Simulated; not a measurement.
# Rb2O4Ga2, PBEsol: a self-consistent calculation at fixed positions

Program: an electronic-structure code (development build), plane waves with its own PAW datasets. The cell is a known structure type with other elements put in, at an estimated volume. It was generated, and needn't be a real material.

## Input

Lengths are in Å, energies in eV and positions fractional. Keys for the starting density, mixing and convergence are left out.

```yaml
crystal:
  lattice:
    - [1.819745, 3.151887, 0.0]
    - [-1.819745, 3.151887, 0.0]
    - [0.0, 0.0, 13.828972]
  atoms:
    - { symbol: Rb, position: [0.3333, 0.3334, 0.25] }
    - { symbol: Rb, position: [0.6666, 0.6667, 0.75] }
    - { symbol: O, position: [0.3333, 0.3334, 0.0882] }
    - { symbol: O, position: [0.6666, 0.6667, 0.5882] }
    - { symbol: O, position: [0.3333, 0.3334, 0.4118] }
    - { symbol: O, position: [0.6667, 0.6667, 0.9118] }
    - { symbol: Ga, position: [0.0, 0.0, 0.0] }
    - { symbol: Ga, position: [0.0, 0.0, 0.5] }
kpoints:
  mp_grid: { grid: [6, 6, 2], shift: [0.0, 0.0, 0.0] }
magnetization:
  spin_polarized: false
scf:
  occupations: { method: fermi_dirac }
  lower_state_search: "off"
hamiltonian:
  pseudopotentials: { kind: paw }
  xc: pbesol
basis:
  ecutwfc: 420
```

## Result

- Free energy: -16158.2717 eV per cell, -2019.7840 eV per atom (its zero depends on the PAW datasets)
- Energy extrapolated to zero smearing: -16158.2632 eV per cell
- Valence electrons: 68
- k-points at the start of the run: 40
- Spin: not polarised

Electrons near each atom are the smooth valence density's integral over a sphere (radii in Å: Rb 1.40, O 0.95, Ga 1.40). The spheres may overlap, only waves up to 11 Å⁻¹ are summed, and the values aren't ionic charges.

| Atom | Electrons |
|---|---|
| Rb 1 | 7.71 |
| Rb 2 | 7.71 |
| O 3 | 5.45 |
| O 4 | 5.45 |
| O 5 | 5.45 |
| O 6 | 5.45 |
| Ga 7 | 11.41 |
| Ga 8 | 11.41 |

Long-wave Fourier components of the smooth valence density, as the integral over the cell of the density times exp(-iG·r), in electrons:

| h k l | d, Å | Re | Im |
|---|---|---|---|
| 0 0 2 | 6.915 | 19.2 | 0.00 |
| 0 0 4 | 3.457 | 16.9 | 0.00 |
| 0 1 0 | 3.152 | 4.48 | 0.00 |
| 1 0 0 | 3.152 | 4.48 | 0.00 |
| 1 1 0 | 3.152 | 4.49 | 0.00 |
| 0 1 1 | 3.073 | -15.9 | 0.01 |
| 0 1 -1 | 3.073 | 15.9 | -0.01 |
| 1 0 1 | 3.073 | -15.9 | 0.00 |
| 1 0 -1 | 3.073 | 15.9 | 0.00 |
| 1 1 1 | 3.073 | 15.9 | 0.00 |
| 1 1 -1 | 3.073 | -15.9 | 0.00 |
| 0 1 2 | 2.868 | 17.6 | 0.00 |
| 0 1 -2 | 2.868 | 17.6 | 0.00 |
| 1 0 2 | 2.868 | 17.6 | 0.00 |

This state isn't known to be the ground state.
